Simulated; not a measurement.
# W2, PBEsol with spin-orbit coupling: a self-consistent calculation at fixed positions

Program: an electronic-structure code (development build), plane waves with its own PAW datasets. The cell is a known structure type with other elements put in, at an estimated volume. It was generated, and needn't be a real material.

## Input

Lengths are in Å, energies in eV and positions fractional. Keys for the starting density, mixing and convergence are left out.

```yaml
crystal:
  lattice:
    - [0.0, 0.0, 3.609284]
    - [3.609284, 0.0, 0.0]
    - [0.0, 3.609284, 0.0]
  atoms:
    - { symbol: W, position: [0.0, 0.0, 0.0], spin: 1, spin_axis: [0.0, 1.0, 0.0] }
    - { symbol: W, position: [0.5, 0.5, 0.5], spin: 1, spin_axis: [0.0, 1.0, 0.0] }
kpoints:
  mp_grid: { grid: [5, 5, 5], shift: [0.5, 0.5, 0.5] }
magnetization:
  noncollinear: true
  spin_orbit: true
scf:
  occupations: { method: fermi_dirac }
hamiltonian:
  pseudopotentials: { kind: paw_fr }
  xc: pbesol
basis:
  ecutwfc: 420
```

## Result

- Free energy: -20557.7665 eV per cell, -10278.8832 eV per atom (its zero depends on the PAW datasets)
- Energy extrapolated to zero smearing: -20557.7479 eV per cell
- Valence electrons: 28
- k-points at the start of the run: 18
- Spin: spinor wavefunctions, with every site's spin moment under 0.01 μB

Electrons near each atom are the smooth valence density's integral over a sphere (radii in Å: W 1.40). The spheres may overlap, only waves up to 11 Å⁻¹ are summed, and the values aren't ionic charges.

| Atom | Electrons |
|---|---|
| W 1 | 11.85 |
| W 2 | 11.85 |

Long-wave Fourier components of the smooth valence density, as its integral over the cell times exp(-iG·r), in electrons:

| h k l | d, Å | Re | Im |
|---|---|---|---|
| 0 1 1 | 2.552 | 11.6 | 0.00 |
| 0 1 -1 | 2.552 | 11.6 | 0.00 |
| 1 0 1 | 2.552 | 11.6 | 0.00 |
| 1 0 -1 | 2.552 | 11.6 | 0.00 |
| 1 1 0 | 2.552 | 11.6 | 0.00 |
| 1 -1 0 | 2.552 | 11.6 | 0.00 |
| 0 0 2 | 1.805 | 6.17 | 0.00 |
| 0 2 0 | 1.805 | 6.17 | 0.00 |
| 2 0 0 | 1.805 | 6.17 | 0.00 |
| 1 1 2 | 1.474 | 3.61 | 0.00 |
| 1 1 -2 | 1.474 | 3.61 | 0.00 |
| 1 2 1 | 1.474 | 3.61 | 0.00 |
| 1 2 -1 | 1.474 | 3.61 | 0.00 |
| 1 -2 1 | 1.474 | 3.61 | 0.00 |

This state isn't known to be the ground state.
